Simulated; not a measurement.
# Na3SO4F, a composed functional: a self-consistent calculation at fixed positions

Program: an electronic-structure code (development build), plane waves with its own PAW datasets. The cell matches entry 9000296 of the Crystallography Open Database, at 1.018 times its volume per atom.

## Input

Lengths are in Å, energies in eV and positions fractional. Keys for the starting density, mixing and convergence are left out.

```yaml
crystal:
  lattice:
    - [4.87497, 0.0, 0.0]
    - [-0.15313, 4.872566, 0.0]
    - [-0.15313, -0.158019, 4.870001]
  atoms:
    - { symbol: Na, position: [0.5, 0.5, 0.0] }
    - { symbol: Na, position: [0.0, 0.5, 0.5] }
    - { symbol: Na, position: [0.5, 0.0, 0.5] }
    - { symbol: S, position: [0.496, 0.496, 0.496] }
    - { symbol: O, position: [0.315, 0.315, 0.315] }
    - { symbol: O, position: [0.671, 0.671, 0.325] }
    - { symbol: O, position: [0.325, 0.671, 0.671] }
    - { symbol: O, position: [0.671, 0.325, 0.671] }
    - { symbol: F, position: [0.0, 0.0, 0.0] }
kpoints:
  mp_grid: { grid: [4, 4, 4], shift: [0.0, 0.0, 0.0] }
magnetization:
  spin_polarized: false
scf:
  occupations: { method: methfessel_paxton, width: 0.0499 }
  lower_state_search: "off"
hamiltonian:
  pseudopotentials: { kind: paw }
  xc: { exchange: rpbe, correlation: vwn5 }
basis:
  ecutwfc: 420
```

## Result

- Free energy: -8550.2377 eV per cell, -950.0264 eV per atom (its zero depends on the PAW datasets)
- Energy extrapolated to zero smearing: -8550.2377 eV per cell
- Valence electrons: 64
- k-points at the start of the run: 13
- Spin: not polarised

Electrons near each atom are the smooth valence density's integral over a sphere (radii in Å: Na 1.40, S 1.32, O 0.95, F 0.96). The spheres may overlap, only waves up to 11 Å⁻¹ are summed, and the values aren't ionic charges.

| Atom | Electrons |
|---|---|
| Na 1 | 9.35 |
| Na 2 | 9.35 |
| Na 3 | 9.35 |
| S 4 | 10.42 |
| O 5 | 6.05 |
| O 6 | 6.07 |
| O 7 | 6.07 |
| O 8 | 6.07 |
| F 9 | 6.66 |

Long-wave Fourier components of the smooth valence density, as the integral over the cell of the density times exp(-iG·r), in electrons:

| h k l | d, Å | Re | Im |
|---|---|---|---|
| 0 0 1 | 4.870 | -14.8 | -0.36 |
| 0 1 0 | 4.870 | -14.8 | -0.36 |
| 1 0 0 | 4.870 | -14.8 | -0.36 |
| 0 1 -1 | 3.501 | 6.19 | 0.00 |
| 1 0 -1 | 3.501 | 6.19 | 0.00 |
| 1 -1 0 | 3.501 | 6.19 | 0.00 |
| 0 1 1 | 3.389 | 5.53 | -0.14 |
| 1 0 1 | 3.389 | 5.53 | -0.14 |
| 1 1 0 | 3.389 | 5.53 | -0.14 |
| 1 1 -1 | 2.843 | 21.6 | -12.4 |
| 1 -1 1 | 2.843 | 21.6 | -12.4 |
| 1 -1 -1 | 2.843 | 21.6 | 12.4 |
| 1 1 1 | 2.725 | 20.3 | 12.4 |
| 0 0 2 | 2.435 | 15.5 | -0.44 |

This state isn't known to be the ground state.
